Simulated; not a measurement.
# Dy3Pb2Pd4, r2SCAN: a self-consistent calculation at fixed positions

Program: an electronic-structure code (development build), plane waves with its own PAW datasets. The cell is a crystal's, with a point defect. It was generated, and needn't be a real material.

## Input

Lengths are in Å, energies in eV and positions fractional. Keys for the starting density, mixing and convergence are left out.

```yaml
crystal:
  lattice:
    - [7.792682, 0.000206, -0.000728]
    - [0.000206, 7.798509, 2.8e-05]
    - [-0.000343, 1.3e-05, 3.679295]
  atoms:
    - { symbol: Dy, position: [0.193548, 0.660033, 0.525366] }
    - { symbol: Dy, position: [0.823376, 0.30211, 0.49687] }
    - { symbol: Dy, position: [0.673792, 0.812014, 0.505543] }
    - { symbol: Pb, position: [0.001447, 0.991914, 0.987983] }
    - { symbol: Pb, position: [0.516474, 0.486443, 0.996395] }
    - { symbol: Pd, position: [0.366337, 0.876047, 0.998988] }
    - { symbol: Pd, position: [0.127109, 0.385664, 0.020091] }
    - { symbol: Pd, position: [0.640626, 0.118071, 0.011713] }
    - { symbol: Pd, position: [0.904362, 0.617055, 0.026869] }
kpoints:
  mp_grid: { grid: [3, 3, 5], shift: [0.0, 0.5, 0.5] }
magnetization:
  spin_polarized: false
scf:
  occupations: { method: fermi_dirac, width: 0.0508 }
  lower_state_search: standard
hamiltonian:
  pseudopotentials: { kind: paw }
  xc: r2scan
basis:
  ecutwfc: 500
```

## Result

- Free energy: -83629.5736 eV per cell, -9292.1748 eV per atom (its zero depends on the PAW datasets)
- Energy extrapolated to zero smearing: -83629.3861 eV per cell
- Valence electrons: 160
- k-points at the start of the run: 23
- Spin: not polarised

Electrons near each atom are the smooth valence density's integral over a sphere (radii in Å: Dy 1.40, Pb 1.40, Pd 1.40). The spheres may overlap, only waves up to 11 Å⁻¹ are summed, and the values aren't ionic charges.

| Atom | Electrons |
|---|---|
| Dy 1 | 17.89 |
| Dy 2 | 17.88 |
| Dy 3 | 17.81 |
| Pb 4 | 12.06 |
| Pb 5 | 12.06 |
| Pd 6 | 17.27 |
| Pd 7 | 17.32 |
| Pd 8 | 17.35 |
| Pd 9 | 17.43 |

Long-wave Fourier components of the smooth valence density, as its integral over the cell times exp(-iG·r), in electrons:

| h k l | d, Å | Re | Im |
|---|---|---|---|
| 0 1 0 | 7.798 | -9.49 | 15.3 |
| 1 0 0 | 7.793 | 9.85 | 14.6 |
| 1 1 0 | 5.513 | -1.64 | 3.59 |
| 1 -1 0 | 5.512 | -35.7 | 17.6 |
| 0 2 0 | 3.899 | -5.25 | 8.47 |
| 2 0 0 | 3.896 | -9.56 | -12.7 |
| 0 0 1 | 3.679 | 28.7 | -1.48 |
| 1 2 0 | 3.487 | 7.33 | -19.8 |
| 1 -2 0 | 3.487 | -8.70 | -4.19 |
| 2 1 0 | 3.486 | -6.54 | -5.23 |
| 2 -1 0 | 3.485 | 5.14 | 3.72 |
| 0 1 1 | 3.328 | 3.07 | -8.93 |
| 0 1 -1 | 3.328 | 8.70 | -12.3 |
| 1 0 -1 | 3.327 | -4.42 | -10.8 |

This state isn't known to be the ground state.
